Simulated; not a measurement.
# Cd2Li2, a composed functional: a self-consistent calculation at fixed positions

Program: an electronic-structure code (development build), plane waves with its own PAW datasets. The cell is a known structure type with other elements put in, at an estimated volume. It was generated, and needn't be a real material.

## Input

Lengths are in Å, energies in eV and positions fractional. Keys for the starting density, mixing and convergence are left out.

```yaml
crystal:
  lattice:
    - [0.0, 3.509118, 3.509118]
    - [3.509118, 0.0, 3.509118]
    - [3.509118, 3.509118, 0.0]
  atoms:
    - { symbol: Cd, position: [0.5, 0.5, 0.5] }
    - { symbol: Cd, position: [0.75, 0.75, 0.75] }
    - { symbol: Li, position: [0.0, 0.0, 0.0] }
    - { symbol: Li, position: [0.25, 0.25, 0.25] }
kpoints:
  mp_grid: { grid: [3, 3, 3], shift: [0, 0, 0] }
magnetization:
  spin_polarized: false
scf:
  occupations: { method: fermi_dirac }
hamiltonian:
  pseudopotentials: { kind: paw }
  xc:
    exchange: hjs_pbesol
    correlation: pbesol
    exx: { coeff: 0.197, omega: 0.21 }
basis:
  ecutwfc: 420
```

## Result

The hybrid ran on the mesh above. Its free energy and density were then corrected to a 5×5×5 mesh, by adding the change that a PBEsol run showed between the two meshes.

- Free energy: -16811.7835 eV per cell, -4202.9459 eV per atom (its zero depends on the PAW datasets)
- Valence electrons: 46
- k-points at the start of the run: 4
- Spin: not polarised

Electrons near each atom are the smooth valence density's integral over a sphere (radii in Å: Cd 1.40, Li 1.40). The spheres may overlap, only waves up to 11 Å⁻¹ are summed, and the values aren't ionic charges.

| Atom | Electrons |
|---|---|
| Cd 1 | 18.68 |
| Cd 2 | 18.68 |
| Li 3 | 2.47 |
| Li 4 | 2.47 |

Long-wave Fourier components of the smooth valence density, as its integral over the cell times exp(-iG·r), in electrons:

| h k l | d, Å | Re | Im |
|---|---|---|---|
| 0 1 0 | 4.052 | -13.7 | 13.7 |
| 1 0 0 | 4.052 | -13.7 | 13.7 |
| 1 1 1 | 4.052 | -13.7 | -13.7 |
| 0 0 1 | 4.052 | -13.7 | 13.7 |
| 1 -1 0 | 2.481 | 26.4 | 0.00 |
| 0 1 -1 | 2.481 | 26.4 | 0.00 |
| 1 0 -1 | 2.481 | 26.4 | 0.00 |
| 1 2 1 | 2.481 | 26.4 | 0.00 |
| 2 1 1 | 2.481 | 26.4 | 0.00 |
| 1 1 2 | 2.481 | 26.4 | 0.00 |
| 1 2 0 | 2.116 | -8.33 | -8.33 |
| 1 -1 1 | 2.116 | -8.33 | 8.33 |
| 1 -1 -1 | 2.116 | -8.33 | -8.33 |
| 2 1 0 | 2.116 | -8.33 | -8.33 |

This state isn't known to be the ground state.
